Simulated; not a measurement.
# MnSb2O6, a composed functional: a self-consistent calculation at fixed positions

Program: an electronic-structure code (development build), plane waves with its own PAW datasets. The cell matches entry 4342220 of the Crystallography Open Database, at 1.004 times its volume per atom.

## Input

Lengths are in Å, energies in eV and positions fractional. Keys for the starting density, mixing and convergence are left out.

```yaml
crystal:
  lattice:
    - [5.212489, 0.0, 0.0]
    - [-2.606239, 4.514145, 0.0]
    - [0.0, 0.0, 4.668132]
  atoms:
    - { symbol: Mn, position: [0.0, 0.0, 0.0] }
    - { symbol: Sb, position: [0.33333, 0.66667, 0.5] }
    - { symbol: Sb, position: [0.66667, 0.33333, 0.5] }
    - { symbol: O, position: [0.3565, 0.0, 0.2677] }
    - { symbol: O, position: [0.0, 0.3565, 0.2677] }
    - { symbol: O, position: [0.6435, 0.6435, 0.2677] }
    - { symbol: O, position: [0.0, 0.6435, 0.7323] }
    - { symbol: O, position: [0.6435, 0.0, 0.7323] }
    - { symbol: O, position: [0.3565, 0.3565, 0.7323] }
kpoints:
  mp_grid: { grid: [4, 4, 4], shift: [0.0, 0.0, 0.0] }
magnetization:
  spin_polarized: false
scf:
  occupations: { method: cold, width: 0.2207 }
  lower_state_search: "off"
hamiltonian:
  pseudopotentials: { kind: paw }
  xc: { exchange: { rpbe: 0.34, b88: 0.66 }, correlation: pbe }
basis:
  ecutwfc: 420
```

## Result

- Free energy: -20313.9380 eV per cell, -2257.1042 eV per atom (its zero depends on the PAW datasets)
- Energy extrapolated to zero smearing: -20313.9303 eV per cell
- Valence electrons: 81
- k-points at the start of the run: 13
- Spin: not polarised

Electrons near each atom are the smooth valence density's integral over a sphere (radii in Å: Mn 1.40, Sb 1.40, O 0.95). The spheres may overlap, only waves up to 11 Å⁻¹ are summed, and the values aren't ionic charges.

| Atom | Electrons |
|---|---|
| Mn 1 | 13.98 |
| Sb 2 | 13.94 |
| Sb 3 | 13.94 |
| O 4 | 5.74 |
| O 5 | 5.74 |
| O 6 | 5.74 |
| O 7 | 5.74 |
| O 8 | 5.74 |
| O 9 | 5.74 |

Long-wave Fourier components of the smooth valence density, as its integral over the cell times exp(-iG·r), in electrons:

| h k l | d, Å | Re | Im |
|---|---|---|---|
| 0 0 1 | 4.668 | -13.8 | 0.00 |
| 1 0 0 | 4.514 | -1.38 | 0.00 |
| 1 -1 0 | 4.514 | -1.38 | 0.00 |
| 0 1 0 | 4.514 | -1.38 | 0.00 |
| 0 1 1 | 3.245 | 20.2 | 0.00 |
| 0 1 -1 | 3.245 | 20.2 | 0.00 |
| 1 0 1 | 3.245 | 20.2 | 0.00 |
| 1 0 -1 | 3.245 | 20.2 | 0.00 |
| 1 -1 1 | 3.245 | 20.2 | 0.00 |
| 1 -1 -1 | 3.245 | 20.2 | 0.00 |
| 2 -1 0 | 2.606 | 13.0 | 0.00 |
| 1 1 0 | 2.606 | 13.0 | 0.00 |
| 1 -2 0 | 2.606 | 13.0 | 0.00 |
| 0 0 2 | 2.334 | 1.75 | 0.00 |

This state isn't known to be the ground state.
